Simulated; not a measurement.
# Zr2I6, PBE: a self-consistent calculation at fixed positions

Program: an electronic-structure code (development build), plane waves with its own PAW datasets. The cell is strained, with displaced atoms. It was generated, and needn't be a real material.

## Input

Lengths are in Å, energies in eV and positions fractional. Keys for the starting density, mixing and convergence are left out.

```yaml
crystal:
  lattice:
    - [3.675211, 6.430946, 0.01197]
    - [-3.661783, 6.423194, -0.030665]
    - [0.039048, -0.009886, 6.759365]
  atoms:
    - { symbol: Zr, position: [0.999607, 0.010652, 0.976915] }
    - { symbol: Zr, position: [0.995769, 0.011229, 0.484428] }
    - { symbol: I, position: [0.314188, 0.673151, 0.236783] }
    - { symbol: I, position: [0.321414, 0.995979, 0.736872] }
    - { symbol: I, position: [0.999163, 0.32299, 0.245648] }
    - { symbol: I, position: [0.676434, 0.331633, 0.739077] }
    - { symbol: I, position: [0.670551, 0.981984, 0.241045] }
    - { symbol: I, position: [0.010894, 0.630339, 0.742913] }
kpoints:
  mp_grid: { grid: [3, 3, 3], shift: [0.5, 0.5, 0.0] }
magnetization:
  spin_polarized: false
scf:
  occupations: { method: fermi_dirac }
  lower_state_search: "off"
hamiltonian:
  pseudopotentials: { kind: paw }
  xc: pbe
basis:
  ecutwfc: 420
```

## Result

- Free energy: -53452.4414 eV per cell, -6681.5552 eV per atom (its zero depends on the PAW datasets)
- Energy extrapolated to zero smearing: -53452.4091 eV per cell
- Valence electrons: 126
- k-points at the start of the run: 14
- Spin: not polarised

Electrons near each atom are the smooth valence density's integral over a sphere (radii in Å: Zr 1.40, I 1.40). The spheres may overlap, only waves up to 11 Å⁻¹ are summed, and the values aren't ionic charges.

| Atom | Electrons |
|---|---|
| Zr 1 | 9.86 |
| Zr 2 | 9.88 |
| I 3 | 15.12 |
| I 4 | 15.13 |
| I 5 | 15.13 |
| I 6 | 15.13 |
| I 7 | 15.08 |
| I 8 | 15.06 |

Long-wave Fourier components of the smooth valence density, as the integral over the cell of the density times exp(-iG·r), in electrons:

| h k l | d, Å | Re | Im |
|---|---|---|---|
| 0 0 1 | 6.759 | -0.50 | 0.46 |
| 1 1 0 | 6.427 | 18.8 | -3.78 |
| 1 0 0 | 6.378 | 23.4 | -1.36 |
| 0 1 0 | 6.366 | 18.4 | -1.48 |
| 1 1 -1 | 4.664 | -2.10 | 0.77 |
| 0 1 -1 | 4.661 | -3.08 | 4.29 |
| 1 0 1 | 4.659 | 0.36 | -0.01 |
| 1 1 1 | 4.651 | 2.83 | 0.82 |
| 1 0 -1 | 4.619 | -0.73 | -0.69 |
| 0 1 1 | 4.608 | 2.63 | -2.05 |
| 2 1 0 | 3.703 | -18.8 | -3.60 |
| 1 2 0 | 3.696 | -19.4 | -6.34 |
| 1 -1 0 | 3.668 | -23.3 | 3.49 |
| 0 0 2 | 3.380 | -53.6 | -4.86 |

This state isn't known to be the ground state.
